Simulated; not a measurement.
# Lu2O8Cr2, PBE: a self-consistent calculation at fixed positions

Program: an electronic-structure code (development build), plane waves with its own PAW datasets. The cell is strained, with displaced atoms. It was generated, and needn't be a real material.

## Input

Lengths are in Å, energies in eV and positions fractional. Keys for the starting density, mixing and convergence are left out.

```yaml
crystal:
  lattice:
    - [-3.562546, 3.670951, 3.180222]
    - [3.600608, -3.520346, 3.052613]
    - [3.580784, 3.538584, -3.009456]
  atoms:
    - { symbol: Lu, position: [0.994086, 0.007034, 0.993189] }
    - { symbol: Lu, position: [0.745256, 0.259496, 0.502439] }
    - { symbol: O, position: [0.511368, 0.335458, 0.176654] }
    - { symbol: O, position: [0.074207, 0.388839, 0.318256] }
    - { symbol: O, position: [0.18459, 0.357352, 0.827713] }
    - { symbol: O, position: [0.100746, 0.786123, 0.698101] }
    - { symbol: O, position: [0.231289, 0.907925, 0.315166] }
    - { symbol: O, position: [0.671016, 0.49797, 0.820277] }
    - { symbol: O, position: [0.625465, 0.941386, 0.683382] }
    - { symbol: O, position: [0.655474, 0.837842, 0.175237] }
    - { symbol: Cr, position: [0.515496, 0.505811, 0.013088] }
    - { symbol: Cr, position: [0.261504, 0.749529, 0.497853] }
kpoints:
  mp_grid: { grid: [4, 4, 4], shift: [0.5, 0.5, 0.0] }
magnetization:
  spin_polarized: false
scf:
  occupations: { method: fermi_dirac }
  lower_state_search: "off"
hamiltonian:
  pseudopotentials: { kind: paw }
  xc: pbe
basis:
  ecutwfc: 420
```

## Result

- Free energy: -40769.5966 eV per cell, -3397.4664 eV per atom (its zero depends on the PAW datasets)
- Energy extrapolated to zero smearing: -40769.4450 eV per cell
- Valence electrons: 126
- k-points at the start of the run: 32
- Spin: not polarised

Electrons near each atom are the smooth valence density's integral over a sphere (radii in Å: Lu 1.40, O 0.95, Cr 1.40). The spheres may overlap, only waves up to 11 Å⁻¹ are summed, and the values aren't ionic charges.

| Atom | Electrons |
|---|---|
| Lu 1 | 22.81 |
| Lu 2 | 22.75 |
| O 3 | 5.89 |
| O 4 | 5.72 |
| O 5 | 5.73 |
| O 6 | 5.68 |
| O 7 | 5.77 |
| O 8 | 5.77 |
| O 9 | 5.71 |
| O 10 | 5.79 |
| Cr 11 | 17.51 |
| Cr 12 | 16.00 |

Long-wave Fourier components of the smooth valence density, as its integral over the cell times exp(-iG·r), in electrons:

| h k l | d, Å | Re | Im |
|---|---|---|---|
| 0 0 1 | 5.097 | 1.31 | 0.41 |
| 1 -1 0 | 5.074 | 0.84 | 0.24 |
| 1 0 0 | 4.826 | 5.22 | 8.77 |
| 0 1 0 | 4.733 | 6.04 | -7.41 |
| 1 0 -1 | 4.677 | 8.48 | -7.50 |
| 0 1 -1 | 4.603 | 7.18 | 5.27 |
| 1 -1 1 | 3.602 | 65.1 | 1.84 |
| 1 -1 -1 | 3.591 | 64.2 | 1.31 |
| 1 1 -1 | 3.114 | 2.30 | -0.48 |
| 1 0 1 | 2.922 | 1.24 | 0.98 |
| 2 -1 0 | 2.900 | 2.71 | 1.75 |
| 0 1 1 | 2.898 | 1.26 | 3.42 |
| 2 -1 -1 | 2.864 | -3.23 | 2.68 |
| 1 -2 0 | 2.839 | 1.76 | 0.71 |

This state isn't known to be the ground state.
